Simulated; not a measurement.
# YbN, PBE with spin-orbit coupling: a self-consistent calculation at fixed positions

Program: an electronic-structure code (development build), plane waves with its own PAW datasets. The cell is a known structure type with other elements put in, at an estimated volume. It was generated, and needn't be a real material.

## Input

Lengths are in Å, energies in eV and positions fractional. Keys for the starting density, mixing and convergence are left out.

```yaml
crystal:
  lattice:
    - [0.0, 2.342599, 2.342599]
    - [2.342599, 0.0, 2.342599]
    - [2.342599, 2.342599, 0.0]
  atoms:
    - { symbol: Yb, position: [0.0, 0.0, 0.0], spin: 1, spin_axis: [0.70711, 0.70711, 0.0] }
    - { symbol: "N", position: [0.5, 0.5, 0.5] }
kpoints:
  mp_grid: { grid: [7, 7, 7], shift: [0.0, 0.0, 0.0] }
magnetization:
  noncollinear: true
  spin_orbit: true
scf:
  occupations: { method: fermi_dirac }
hamiltonian:
  pseudopotentials: { kind: paw_fr }
  xc: pbe
basis:
  ecutwfc: 420
```

## Result

- Free energy: -14197.5345 eV per cell, -7098.7673 eV per atom (its zero depends on the PAW datasets)
- Energy extrapolated to zero smearing: -14197.4605 eV per cell
- Valence electrons: 29
- k-points at the start of the run: 64
- Spin: spinor wavefunctions, with every site's spin moment under 0.01 μB

Electrons near each atom are the smooth valence density's integral over a sphere (radii in Å: Yb 1.40, N 1.02). The spheres may overlap, only waves up to 11 Å⁻¹ are summed, and the values aren't ionic charges.

| Atom | Electrons |
|---|---|
| Yb 1 | 22.35 |
| N 2 | 4.90 |

Long-wave Fourier components of the smooth valence density, as its integral over the cell times exp(-iG·r), in electrons:

| h k l | d, Å | Re | Im |
|---|---|---|---|
| 0 0 1 | 2.705 | 12.1 | 0.00 |
| 0 1 0 | 2.705 | 12.1 | 0.00 |
| 1 0 0 | 2.705 | 12.1 | 0.00 |
| 1 1 1 | 2.705 | 12.1 | 0.00 |
| 0 1 1 | 2.343 | 16.4 | 0.00 |
| 1 0 1 | 2.343 | 16.4 | 0.00 |
| 1 1 0 | 2.343 | 16.4 | 0.00 |
| 0 1 -1 | 1.657 | 10.6 | 0.00 |
| 1 0 -1 | 1.657 | 10.6 | 0.00 |
| 1 1 2 | 1.657 | 10.6 | 0.00 |
| 1 2 1 | 1.657 | 10.6 | 0.00 |
| 1 -1 0 | 1.657 | 10.6 | 0.00 |
| 2 1 1 | 1.657 | 10.6 | 0.00 |
| 0 1 2 | 1.413 | 6.24 | 0.00 |

This state isn't known to be the ground state.
